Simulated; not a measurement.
# HSnPtCa, PBE: a self-consistent calculation at fixed positions

Program: an electronic-structure code (development build), plane waves with its own PAW datasets. The cell is a known structure type with other elements put in, then strained and with its atoms displaced. It was generated, and needn't be a real material.

## Input

Lengths are in Å, energies in eV and positions fractional. Keys for the starting density, mixing and convergence are left out.

```yaml
crystal:
  lattice:
    - [2.09295, 3.714134, 0.001751]
    - [-2.077066, 3.704964, 0.012968]
    - [-0.012708, 0.009627, 4.910097]
  atoms:
    - { symbol: H, position: [0.610764, 0.71092, 0.979431] }
    - { symbol: Sn, position: [0.302513, 0.306675, 0.500002] }
    - { symbol: Pt, position: [0.64981, 0.670729, 0.615537] }
    - { symbol: Ca, position: [0.97045, 0.010036, 0.983378] }
kpoints:
  mp_grid: { grid: [5, 5, 4], shift: [0.0, 0.0, 0.0] }
magnetization:
  spin_polarized: false
scf:
  occupations: { method: fermi_dirac }
  lower_state_search: "off"
hamiltonian:
  pseudopotentials: { kind: paw }
  xc: pbe
basis:
  ecutwfc: 420
```

## Result

- Free energy: -20381.3421 eV per cell, -5095.3355 eV per atom (its zero depends on the PAW datasets)
- Energy extrapolated to zero smearing: -20381.2992 eV per cell
- Valence electrons: 43
- k-points at the start of the run: 51
- Spin: not polarised

Electrons near each atom are the smooth valence density's integral over a sphere (radii in Å: H 0.66, Sn 1.40, Pt 1.40, Ca 1.40). The spheres may overlap, only waves up to 11 Å⁻¹ are summed, and the values aren't ionic charges.

| Atom | Electrons |
|---|---|
| H 1 | 0.63 |
| Sn 2 | 12.63 |
| Pt 3 | 17.31 |
| Ca 4 | 8.46 |

Long-wave Fourier components of the smooth valence density, as its integral over the cell times exp(-iG·r), in electrons:

| h k l | d, Å | Re | Im |
|---|---|---|---|
| 0 0 1 | 4.910 | -13.8 | 10.8 |
| 1 1 0 | 3.709 | -6.73 | -5.44 |
| 1 0 0 | 3.642 | -4.74 | 3.04 |
| 0 1 0 | 3.628 | -3.05 | 2.65 |
| 1 1 1 | 2.965 | 21.3 | -0.32 |
| 1 1 -1 | 2.954 | 8.38 | 4.68 |
| 1 0 -1 | 2.929 | 17.9 | 6.18 |
| 0 1 1 | 2.927 | 5.58 | -1.96 |
| 1 0 1 | 2.921 | 6.21 | -1.03 |
| 0 1 -1 | 2.909 | 17.9 | 3.57 |
| 0 0 2 | 2.455 | 12.8 | -7.45 |
| 2 1 0 | 2.131 | 15.8 | 5.65 |
| 1 2 0 | 2.123 | 16.1 | 3.35 |
| 1 -1 0 | 2.085 | 16.2 | 2.23 |

This state isn't known to be the ground state.
